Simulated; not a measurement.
# Mn2O6Ca2, r2SCAN: a self-consistent calculation at fixed positions

Program: an electronic-structure code (development build), plane waves with its own PAW datasets. The cell is a known structure type with other elements put in, at an estimated volume. It was generated, and needn't be a real material.

## Input

Lengths are in Å, energies in eV and positions fractional. Keys for the starting density, mixing and convergence are left out.

```yaml
crystal:
  lattice:
    - [0.0, 3.73793876, 3.73793876]
    - [3.73793876, 0.0, 3.73793876]
    - [3.73793876, 3.73793876, 0.0]
  atoms:
    - { symbol: Mn, position: [0.0, 0.0, 0.0], spin: 4.5 }
    - { symbol: Mn, position: [0.5, 0.5, 0.5], spin: -4.5 }
    - { symbol: O, position: [0.75, 0.25, 0.25] }
    - { symbol: O, position: [0.25, 0.75, 0.75] }
    - { symbol: O, position: [0.25, 0.75, 0.25] }
    - { symbol: O, position: [0.75, 0.25, 0.75] }
    - { symbol: O, position: [0.25, 0.25, 0.75] }
    - { symbol: O, position: [0.75, 0.75, 0.25] }
    - { symbol: Ca, position: [0.25, 0.25, 0.25] }
    - { symbol: Ca, position: [0.75, 0.75, 0.75] }
kpoints:
  mp_grid: { grid: [4, 4, 4], shift: [0.0, 0.0, 0.0] }
magnetization:
  spin_polarized: true
scf:
  occupations: { method: fermi_dirac, width: 0.0346 }
hamiltonian:
  pseudopotentials: { kind: paw }
  xc: r2scan
basis:
  ecutwfc: 500
```

## Result

- Free energy: -14872.9586 eV per cell, -1487.2959 eV per atom (its zero depends on the PAW datasets)
- Energy extrapolated to zero smearing: -14872.9586 eV per cell
- Valence electrons: 86
- k-points at the start of the run: 8
- Spin: collinear
- Total spin moment of the cell: about 0.0 μB

Electrons near each atom are the smooth valence density's integral over a sphere (radii in Å: Mn 1.40, O 0.95, Ca 1.40). The spheres may overlap, only waves up to 11 Å⁻¹ are summed, and the values aren't ionic charges. The spin moments are the program's own, from other spheres that don't overlap.

| Atom | Electrons | Spin moment, μB |
|---|---|---|
| Mn 1 | 16.11 | 2.36 |
| Mn 2 | 16.11 | -2.36 |
| O 3 | 5.79 | 0.00 |
| O 4 | 5.79 | 0.00 |
| O 5 | 5.79 | 0.00 |
| O 6 | 5.79 | 0.00 |
| O 7 | 5.79 | 0.00 |
| O 8 | 5.79 | 0.00 |
| Ca 9 | 8.41 | 0.00 |
| Ca 10 | 8.41 | 0.00 |

Long-wave Fourier components of the smooth valence density, as its integral over the cell times exp(-iG·r), in electrons:

| h k l | d, Å | Re | Im |
|---|---|---|---|
| 0 1 1 | 3.738 | 19.7 | 0.00 |
| 1 0 1 | 3.738 | 19.7 | 0.00 |
| 1 1 0 | 3.738 | 19.7 | 0.00 |
| 1 2 1 | 2.643 | 20.4 | 0.00 |
| 2 1 1 | 2.643 | 20.4 | 0.00 |
| 0 1 -1 | 2.643 | 20.4 | 0.00 |
| 1 0 -1 | 2.643 | 20.4 | 0.00 |
| 1 1 2 | 2.643 | 20.4 | 0.00 |
| 1 -1 0 | 2.643 | 20.4 | 0.00 |
| 0 0 2 | 2.158 | -12.2 | 0.00 |
| 0 2 0 | 2.158 | -12.2 | 0.00 |
| 2 0 0 | 2.158 | -12.2 | 0.00 |
| 2 2 2 | 2.158 | -12.2 | 0.00 |
| 0 2 2 | 1.869 | 36.7 | 0.00 |

This state isn't known to be the ground state.
